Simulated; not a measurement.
# NdNi2Si2, PBE: a self-consistent calculation at fixed positions

Program: an electronic-structure code (development build), plane waves with its own PAW datasets. The cell is a known structure type with other elements put in, then strained and with its atoms displaced. It was generated, and needn't be a real material.

## Input

Lengths are in Å, energies in eV and positions fractional. Keys for the starting density, mixing and convergence are left out.

```yaml
crystal:
  lattice:
    - [0.04893, 3.951928, -0.01867]
    - [3.946406, 0.04893, -0.014793]
    - [2.016557, 2.024268, -5.128324]
  atoms:
    - { symbol: Nd, position: [0.012043, 0.995976, 0.010704] }
    - { symbol: Ni, position: [0.747407, 0.244037, 0.486981] }
    - { symbol: Ni, position: [0.247173, 0.725128, 0.517017] }
    - { symbol: Si, position: [0.381281, 0.390295, 0.23869] }
    - { symbol: Si, position: [0.601792, 0.627849, 0.751791] }
kpoints:
  mp_grid: { grid: [5, 5, 4], shift: [0.5, 0.0, 0.5] }
magnetization:
  spin_polarized: false
scf:
  occupations: { method: fermi_dirac }
  lower_state_search: "off"
hamiltonian:
  pseudopotentials: { kind: paw }
  xc: pbe
basis:
  ecutwfc: 420
```

## Result

- Free energy: -20284.2993 eV per cell, -4056.8599 eV per atom (its zero depends on the PAW datasets)
- Energy extrapolated to zero smearing: -20283.9847 eV per cell
- Valence electrons: 58
- k-points at the start of the run: 50
- Spin: not polarised

Electrons near each atom are the smooth valence density's integral over a sphere (radii in Å: Nd 1.40, Ni 1.38, Si 1.40). The spheres may overlap, only waves up to 11 Å⁻¹ are summed, and the values aren't ionic charges.

| Atom | Electrons |
|---|---|
| Nd 1 | 11.58 |
| Ni 2 | 17.83 |
| Ni 3 | 17.83 |
| Si 4 | 3.62 |
| Si 5 | 3.68 |

Long-wave Fourier components of the smooth valence density, as its integral over the cell times exp(-iG·r), in electrons:

| h k l | d, Å | Re | Im |
|---|---|---|---|
| 0 0 1 | 5.111 | -21.6 | -0.29 |
| 1 0 1 | 3.697 | 8.61 | -1.38 |
| 0 1 1 | 3.690 | 4.69 | -0.36 |
| 1 0 0 | 3.674 | 5.50 | -0.79 |
| 0 1 0 | 3.672 | 3.87 | 0.19 |
| 1 1 1 | 2.827 | -18.6 | -3.34 |
| 1 -1 0 | 2.758 | -18.6 | 1.71 |
| 1 0 2 | 2.592 | 1.33 | -0.96 |
| 0 1 2 | 2.588 | 9.33 | -0.34 |
| 0 1 -1 | 2.570 | 9.78 | 0.82 |
| 1 0 -1 | 2.569 | 3.53 | -0.10 |
| 0 0 2 | 2.556 | 28.3 | -1.40 |
| 1 1 2 | 2.486 | 28.9 | 1.26 |
| 1 1 0 | 2.462 | 29.1 | 2.53 |

This state isn't known to be the ground state.
